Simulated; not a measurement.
# O8La4, a composed functional: a self-consistent calculation at fixed positions

Program: an electronic-structure code (development build), plane waves with its own PAW datasets. The cell is a known structure type with other elements put in, at an estimated volume. It was generated, and needn't be a real material.

## Input

Lengths are in Å, energies in eV and positions fractional. Keys for the starting density, mixing and convergence are left out.

```yaml
crystal:
  lattice:
    - [6.32527, 0.0, 0.0]
    - [0.0, 6.400768, 0.0]
    - [-3.071883, 0.0, 5.624888]
  atoms:
    - { symbol: O, position: [0.453, 0.402, 0.256] }
    - { symbol: O, position: [0.547, 0.902, 0.244] }
    - { symbol: O, position: [0.547, 0.598, 0.744] }
    - { symbol: O, position: [0.453, 0.098, 0.756] }
    - { symbol: La, position: [0.238, 0.1286, 0.9848] }
    - { symbol: La, position: [0.762, 0.6286, 0.5152] }
    - { symbol: La, position: [0.762, 0.8714, 0.0152] }
    - { symbol: La, position: [0.238, 0.3714, 0.4848] }
    - { symbol: O, position: [0.994, 0.165, 0.172] }
    - { symbol: O, position: [0.006, 0.665, 0.328] }
    - { symbol: O, position: [0.006, 0.835, 0.828] }
    - { symbol: O, position: [0.994, 0.335, 0.672] }
kpoints:
  mp_grid: { grid: [3, 3, 3], shift: [0.0, 0.0, 0.0] }
magnetization:
  spin_polarized: false
scf:
  occupations: { method: cold, width: 0.2071 }
  lower_state_search: "off"
hamiltonian:
  pseudopotentials: { kind: paw }
  xc: { exchange: { slater: 0.39, rpbe: 0.61 }, correlation: lyp }
basis:
  ecutwfc: 420
```

## Result

- Free energy: -29128.9674 eV per cell, -2427.4139 eV per atom (its zero depends on the PAW datasets)
- Energy extrapolated to zero smearing: -29128.9801 eV per cell
- Valence electrons: 92
- k-points at the start of the run: 10
- Spin: not polarised

Electrons near each atom are the smooth valence density's integral over a sphere (radii in Å: O 0.95, La 1.40). The spheres may overlap, only waves up to 11 Å⁻¹ are summed, and the values aren't ionic charges.

| Atom | Electrons |
|---|---|
| O 1 | 5.53 |
| O 2 | 5.53 |
| O 3 | 5.53 |
| O 4 | 5.53 |
| La 5 | 8.39 |
| La 6 | 8.39 |
| La 7 | 8.39 |
| La 8 | 8.39 |
| O 9 | 5.60 |
| O 10 | 5.60 |
| O 11 | 5.60 |
| O 12 | 5.60 |

Long-wave Fourier components of the smooth valence density, as its integral over the cell times exp(-iG·r), in electrons:

| h k l | d, Å | Re | Im |
|---|---|---|---|
| 1 0 0 | 5.551 | 3.32 | 0.00 |
| 0 1 1 | 4.225 | 22.9 | 0.00 |
| 0 1 -1 | 4.225 | 22.9 | 0.00 |
| 1 1 0 | 4.194 | -20.7 | 0.00 |
| 1 -1 0 | 4.194 | 20.7 | 0.00 |
| 1 1 -1 | 4.161 | -1.29 | 0.00 |
| 1 -1 -1 | 4.161 | -1.29 | 0.00 |
| 1 0 -2 | 3.203 | 4.37 | 0.00 |
| 0 2 0 | 3.200 | -3.68 | 0.00 |
| 1 1 1 | 2.897 | 10.0 | 0.00 |
| 1 -1 1 | 2.897 | 10.0 | 0.00 |
| 1 1 -2 | 2.864 | 5.10 | 0.00 |
| 1 -1 -2 | 2.864 | -5.10 | 0.00 |
| 2 1 -1 | 2.835 | 1.76 | 0.00 |

This state isn't known to be the ground state.
